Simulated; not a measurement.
# B2La2Os2Ni2, PBE: a self-consistent calculation at fixed positions

Program: an electronic-structure code (development build), plane waves with its own PAW datasets. The cell is a known structure type with other elements put in, at an estimated volume. It was generated, and needn't be a real material.

## Input

Lengths are in Å, energies in eV and positions fractional. Keys for the starting density, mixing and convergence are left out.

```yaml
crystal:
  lattice:
    - [3.83667, 0.0, 0.0]
    - [0.0, 3.83667, 0.0]
    - [0.0, 0.0, 7.858488]
  atoms:
    - { symbol: B, position: [0.75, 0.75, 0.44] }
    - { symbol: B, position: [0.25, 0.25, 0.56] }
    - { symbol: La, position: [0.25, 0.25, 0.17] }
    - { symbol: La, position: [0.75, 0.75, 0.83] }
    - { symbol: Os, position: [0.75, 0.75, 0.18] }
    - { symbol: Os, position: [0.25, 0.25, 0.82] }
    - { symbol: Ni, position: [0.75, 0.25, 0.5] }
    - { symbol: Ni, position: [0.25, 0.75, 0.5] }
kpoints:
  mp_grid: { grid: [5, 5, 3], shift: [0.0, 0.0, 0.5] }
magnetization:
  spin_polarized: false
scf:
  occupations: { method: fermi_dirac, width: 0.0109 }
  lower_state_search: "off"
hamiltonian:
  pseudopotentials: { kind: paw }
  xc: pbe
basis:
  ecutwfc: 420
```

## Result

- Free energy: -47257.8153 eV per cell, -5907.2269 eV per atom (its zero depends on the PAW datasets)
- Energy extrapolated to zero smearing: -47257.8130 eV per cell
- Valence electrons: 96
- k-points at the start of the run: 12
- Spin: not polarised

Electrons near each atom are the smooth valence density's integral over a sphere (radii in Å: B 1.15, La 1.40, Os 1.40, Ni 1.38). The spheres may overlap, only waves up to 11 Å⁻¹ are summed, and the values aren't ionic charges.

| Atom | Electrons |
|---|---|
| B 1 | 3.30 |
| B 2 | 3.30 |
| La 3 | 8.74 |
| La 4 | 8.74 |
| Os 5 | 15.33 |
| Os 6 | 15.33 |
| Ni 7 | 18.33 |
| Ni 8 | 18.33 |

Long-wave Fourier components of the smooth valence density, as its integral over the cell times exp(-iG·r), in electrons:

| h k l | d, Å | Re | Im |
|---|---|---|---|
| 0 0 1 | 7.859 | -17.8 | 0.00 |
| 0 0 2 | 3.929 | 11.9 | 0.00 |
| 0 1 1 | 3.448 | 11.2 | 0.00 |
| 0 1 -1 | 3.448 | -11.2 | 0.00 |
| 1 0 1 | 3.448 | 11.2 | 0.00 |
| 1 0 -1 | 3.448 | -11.2 | 0.00 |
| 0 1 2 | 2.745 | 5.35 | 0.00 |
| 0 1 -2 | 2.745 | -5.35 | 0.00 |
| 1 0 2 | 2.745 | 5.35 | 0.00 |
| 1 0 -2 | 2.745 | -5.35 | 0.00 |
| 1 1 0 | 2.713 | 0.55 | 0.00 |
| 1 -1 0 | 2.713 | -0.55 | 0.00 |
| 0 0 3 | 2.619 | -47.8 | 0.00 |
| 1 1 1 | 2.564 | -32.3 | 0.00 |

This state isn't known to be the ground state.
